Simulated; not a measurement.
# CS, PBE: a self-consistent calculation at fixed positions

Program: an electronic-structure code (development build), plane waves with its own PAW datasets. The cell is a known structure type with other elements put in, at an estimated volume. It was generated, and needn't be a real material.

## Input

Lengths are in Å, energies in eV and positions fractional. Keys for the starting density, mixing and convergence are left out.

```yaml
crystal:
  lattice:
    - [0.0, 2.37408, 2.37408]
    - [2.37408, 0.0, 2.37408]
    - [2.37408, 2.37408, 0.0]
  atoms:
    - { symbol: C, position: [0.0, 0.0, 0.0] }
    - { symbol: S, position: [0.5, 0.5, 0.5] }
kpoints:
  mp_grid: { grid: [7, 7, 7], shift: [0.0, 0.0, 0.0] }
magnetization:
  spin_polarized: false
scf:
  occupations: { method: fermi_dirac }
  lower_state_search: "off"
hamiltonian:
  pseudopotentials: { kind: paw }
  xc: pbe
basis:
  ecutwfc: 420
```

## Result

- Free energy: -1148.5069 eV per cell, -574.2534 eV per atom (its zero depends on the PAW datasets)
- Energy extrapolated to zero smearing: -1148.4900 eV per cell
- Valence electrons: 10
- k-points at the start of the run: 20
- Spin: not polarised

Electrons near each atom are the smooth valence density's integral over a sphere (radii in Å: C 1.06, S 1.32). The spheres may overlap, only waves up to 11 Å⁻¹ are summed, and the values aren't ionic charges.

| Atom | Electrons |
|---|---|
| C 1 | 3.18 |
| S 2 | 5.05 |

Long-wave Fourier components of the smooth valence density, as the integral over the cell of the density times exp(-iG·r), in electrons:

| h k l | d, Å | Re | Im |
|---|---|---|---|
| 0 0 1 | 2.741 | -0.16 | 0.00 |
| 0 1 0 | 2.741 | -0.16 | 0.00 |
| 1 0 0 | 2.741 | -0.16 | 0.00 |
| 1 1 1 | 2.741 | -0.16 | 0.00 |
| 0 1 1 | 2.374 | 3.01 | 0.00 |
| 1 0 1 | 2.374 | 3.01 | 0.00 |
| 1 1 0 | 2.374 | 3.01 | 0.00 |
| 0 1 -1 | 1.679 | 0.84 | 0.00 |
| 1 0 -1 | 1.679 | 0.84 | 0.00 |
| 1 1 2 | 1.679 | 0.84 | 0.00 |
| 1 -1 0 | 1.679 | 0.84 | 0.00 |
| 1 2 1 | 1.679 | 0.84 | 0.00 |
| 2 1 1 | 1.679 | 0.84 | 0.00 |
| 0 1 2 | 1.432 | 0.37 | 0.00 |

This state isn't known to be the ground state.
